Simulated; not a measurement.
# LiN6B3Nd4, a composed functional: a self-consistent calculation at fixed positions

Program: an electronic-structure code (development build), plane waves with its own PAW datasets. The cell is a known structure type with other elements put in, then strained and with its atoms displaced. It was generated, and needn't be a real material.

## Input

Lengths are in Å, energies in eV and positions fractional. Keys for the starting density, mixing and convergence are left out.

```yaml
crystal:
  lattice:
    - [-3.65365, 3.656974, 3.654694]
    - [3.651078, -3.69206, 3.687207]
    - [3.644106, 3.682515, -3.68978]
  atoms:
    - { symbol: Li, position: [0.001737, 0.983119, 0.977808] }
    - { symbol: "N", position: [0.997233, 0.312622, 0.305512] }
    - { symbol: "N", position: [0.320572, 0.019679, 0.313623] }
    - { symbol: "N", position: [0.987163, 0.667615, 0.678159] }
    - { symbol: "N", position: [0.654272, 0.964556, 0.656512] }
    - { symbol: "N", position: [0.332733, 0.322052, 0.991489] }
    - { symbol: "N", position: [0.691276, 0.693696, 0.003077] }
    - { symbol: B, position: [0.998724, 0.456843, 0.486603] }
    - { symbol: B, position: [0.46734, 0.971258, 0.455304] }
    - { symbol: B, position: [0.483574, 0.498117, 0.979175] }
    - { symbol: Nd, position: [0.52839, 0.537564, 0.506957] }
    - { symbol: Nd, position: [0.523516, 0.027429, 0.991912] }
    - { symbol: Nd, position: [0.982361, 0.997811, 0.491606] }
    - { symbol: Nd, position: [0.011849, 0.49099, 0.014464] }
kpoints:
  mp_grid: { grid: [4, 4, 4], shift: [0.5, 0.0, 0.0] }
magnetization:
  spin_polarized: false
scf:
  occupations: { method: fermi_dirac }
  lower_state_search: "off"
hamiltonian:
  pseudopotentials: { kind: paw }
  xc:
    exchange: { pbe: { weight: 1.0, kappa: 0.608, mu: 0.1423 } }
    correlation: pbesol
basis:
  ecutwfc: 420
```

## Result

- Free energy: -31964.1435 eV per cell, -2283.1531 eV per atom (its zero depends on the PAW datasets)
- Energy extrapolated to zero smearing: -31963.0139 eV per cell
- Valence electrons: 98
- k-points at the start of the run: 32
- Spin: not polarised

Electrons near each atom are the smooth valence density's integral over a sphere (radii in Å: Li 1.40, N 1.02, B 1.15, Nd 1.40). The spheres may overlap, only waves up to 11 Å⁻¹ are summed, and the values aren't ionic charges.

| Atom | Electrons |
|---|---|
| Li 1 | 2.95 |
| N 2 | 5.30 |
| N 3 | 5.14 |
| N 4 | 4.88 |
| N 5 | 5.03 |
| N 6 | 5.20 |
| N 7 | 5.00 |
| B 8 | 4.50 |
| B 9 | 4.38 |
| B 10 | 4.56 |
| Nd 11 | 11.66 |
| Nd 12 | 11.60 |
| Nd 13 | 11.59 |
| Nd 14 | 11.59 |

Long-wave Fourier components of the smooth valence density, as its integral over the cell times exp(-iG·r), in electrons:

| h k l | d, Å | Re | Im |
|---|---|---|---|
| 0 1 -1 | 5.215 | 2.22 | -4.15 |
| 1 -1 0 | 5.181 | 2.51 | 2.94 |
| 1 0 -1 | 5.177 | 1.95 | 0.14 |
| 0 1 0 | 5.173 | 1.77 | 0.64 |
| 0 0 1 | 5.167 | 1.48 | -1.13 |
| 1 0 0 | 5.166 | 1.13 | 3.45 |
| 1 1 -1 | 3.671 | -13.9 | 6.68 |
| 1 -1 1 | 3.670 | -14.9 | 0.03 |
| 1 -1 -1 | 3.648 | -15.4 | -2.78 |
| 1 -2 1 | 3.005 | -10.9 | -2.82 |
| 0 2 -1 | 3.004 | -8.38 | 1.36 |
| 1 1 -2 | 3.003 | -7.47 | 0.05 |
| 0 1 -2 | 3.001 | -9.84 | -2.55 |
| 1 -2 0 | 2.991 | -7.52 | -4.68 |

This state isn't known to be the ground state.
